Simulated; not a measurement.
# K2P2Mn2, PBE: a self-consistent calculation at fixed positions

Program: an electronic-structure code (development build), plane waves with its own PAW datasets. The cell matches entry 1521902 of the Crystallography Open Database, at 1.044 times its volume per atom.

## Input

Lengths are in Å, energies in eV and positions fractional. Keys for the starting density, mixing and convergence are left out.

```yaml
crystal:
  lattice:
    - [4.296275, 0.0, 0.0]
    - [0.0, 4.296275, 0.0]
    - [0.0, 0.0, 7.727249]
  atoms:
    - { symbol: K, position: [0.0, 0.5, 0.644] }
    - { symbol: K, position: [0.5, 0.0, 0.356] }
    - { symbol: P, position: [0.0, 0.5, 0.182] }
    - { symbol: P, position: [0.5, 0.0, 0.818] }
    - { symbol: Mn, position: [0.0, 0.0, 0.0] }
    - { symbol: Mn, position: [0.5, 0.5, 0.0] }
kpoints:
  mp_grid: { grid: [4, 4, 3], shift: [0.5, 0.5, 0.5] }
magnetization:
  spin_polarized: false
scf:
  occupations: { method: fermi_dirac }
  lower_state_search: "off"
hamiltonian:
  pseudopotentials: { kind: paw }
  xc: pbe
basis:
  ecutwfc: 420
```

## Result

- Free energy: -12384.3970 eV per cell, -2064.0662 eV per atom (its zero depends on the PAW datasets)
- Energy extrapolated to zero smearing: -12384.2371 eV per cell
- Valence electrons: 58
- k-points at the start of the run: 6
- Spin: not polarised

Electrons near each atom are the smooth valence density's integral over a sphere (radii in Å: K 1.40, P 1.39, Mn 1.40). The spheres may overlap, only waves up to 11 Å⁻¹ are summed, and the values aren't ionic charges.

| Atom | Electrons |
|---|---|
| K 1 | 7.87 |
| K 2 | 7.87 |
| P 3 | 4.41 |
| P 4 | 4.41 |
| Mn 5 | 14.22 |
| Mn 6 | 14.22 |

Long-wave Fourier components of the smooth valence density, as its integral over the cell times exp(-iG·r), in electrons:

| h k l | d, Å | Re | Im |
|---|---|---|---|
| 0 0 1 | 7.727 | 22.0 | 0.00 |
| 0 0 2 | 3.864 | 16.9 | 0.00 |
| 0 1 1 | 3.755 | 0.00 | -4.55 |
| 0 1 -1 | 3.755 | 0.00 | 4.55 |
| 1 0 1 | 3.755 | 0.00 | 4.55 |
| 1 0 -1 | 3.755 | 0.00 | -4.55 |
| 1 1 0 | 3.038 | 6.98 | 0.00 |
| 1 -1 0 | 3.038 | 6.98 | 0.00 |
| 0 1 2 | 2.873 | 0.00 | 11.7 |
| 0 1 -2 | 2.873 | 0.00 | -11.7 |
| 1 0 2 | 2.873 | 0.00 | -11.7 |
| 1 0 -2 | 2.873 | 0.00 | 11.7 |
| 1 1 1 | 2.827 | 24.7 | 0.00 |
| 1 1 -1 | 2.827 | 24.7 | 0.00 |

This state isn't known to be the ground state.
